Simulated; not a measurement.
# NaBa2ReO6, PBE: a self-consistent calculation at fixed positions

Program: an electronic-structure code (development build), plane waves with its own PAW datasets. The cell matches entry 1530581 of the Crystallography Open Database, at 1.013 times its volume per atom.

## Input

Lengths are in Å, energies in eV and positions fractional. Keys for the starting density, mixing and convergence are left out.

```yaml
crystal:
  lattice:
    - [0.0, 4.157239, 4.157239]
    - [4.157239, 0.0, 4.157239]
    - [4.157239, 4.157239, 0.0]
  atoms:
    - { symbol: Na, position: [0.5, 0.5, 0.5] }
    - { symbol: Ba, position: [0.25, 0.25, 0.25] }
    - { symbol: Ba, position: [0.75, 0.75, 0.75] }
    - { symbol: Re, position: [0.0, 0.0, 0.0] }
    - { symbol: O, position: [0.776, 0.224, 0.224] }
    - { symbol: O, position: [0.224, 0.776, 0.224] }
    - { symbol: O, position: [0.224, 0.776, 0.776] }
    - { symbol: O, position: [0.776, 0.224, 0.776] }
    - { symbol: O, position: [0.224, 0.224, 0.776] }
    - { symbol: O, position: [0.776, 0.776, 0.224] }
kpoints:
  mp_grid: { grid: [4, 4, 4], shift: [0.0, 0.0, 0.0] }
magnetization:
  spin_polarized: false
scf:
  occupations: { method: fermi_dirac, width: 0.01 }
  lower_state_search: "off"
hamiltonian:
  pseudopotentials: { kind: paw }
  xc: pbe
basis:
  ecutwfc: 420
```

## Result

- Free energy: -27666.4807 eV per cell, -2766.6481 eV per atom (its zero depends on the PAW datasets)
- Energy extrapolated to zero smearing: -27666.4807 eV per cell
- Valence electrons: 80
- k-points at the start of the run: 8
- Spin: not polarised

Electrons near each atom are the smooth valence density's integral over a sphere (radii in Å: Na 1.40, Ba 1.40, Re 1.40, O 0.95). The spheres may overlap, only waves up to 11 Å⁻¹ are summed, and the values aren't ionic charges.

| Atom | Electrons |
|---|---|
| Na 1 | 8.61 |
| Ba 2 | 7.35 |
| Ba 3 | 7.35 |
| Re 4 | 15.29 |
| O 5 | 5.74 |
| O 6 | 5.74 |
| O 7 | 5.74 |
| O 8 | 5.74 |
| O 9 | 5.74 |
| O 10 | 5.74 |

Long-wave Fourier components of the smooth valence density, as its integral over the cell times exp(-iG·r), in electrons:

| h k l | d, Å | Re | Im |
|---|---|---|---|
| 0 0 1 | 4.800 | 8.76 | 0.00 |
| 0 1 0 | 4.800 | 8.76 | 0.00 |
| 1 0 0 | 4.800 | 8.76 | 0.00 |
| 1 1 1 | 4.800 | 8.76 | 0.00 |
| 0 1 1 | 4.157 | 18.1 | 0.00 |
| 1 0 1 | 4.157 | 18.1 | 0.00 |
| 1 1 0 | 4.157 | 18.1 | 0.00 |
| 0 1 -1 | 2.940 | 13.0 | 0.00 |
| 1 0 -1 | 2.940 | 13.0 | 0.00 |
| 1 1 2 | 2.940 | 13.0 | 0.00 |
| 1 2 1 | 2.940 | 13.0 | 0.00 |
| 1 -1 0 | 2.940 | 13.0 | 0.00 |
| 2 1 1 | 2.940 | 13.0 | 0.00 |
| 0 1 2 | 2.507 | -0.88 | 0.00 |

This state isn't known to be the ground state.
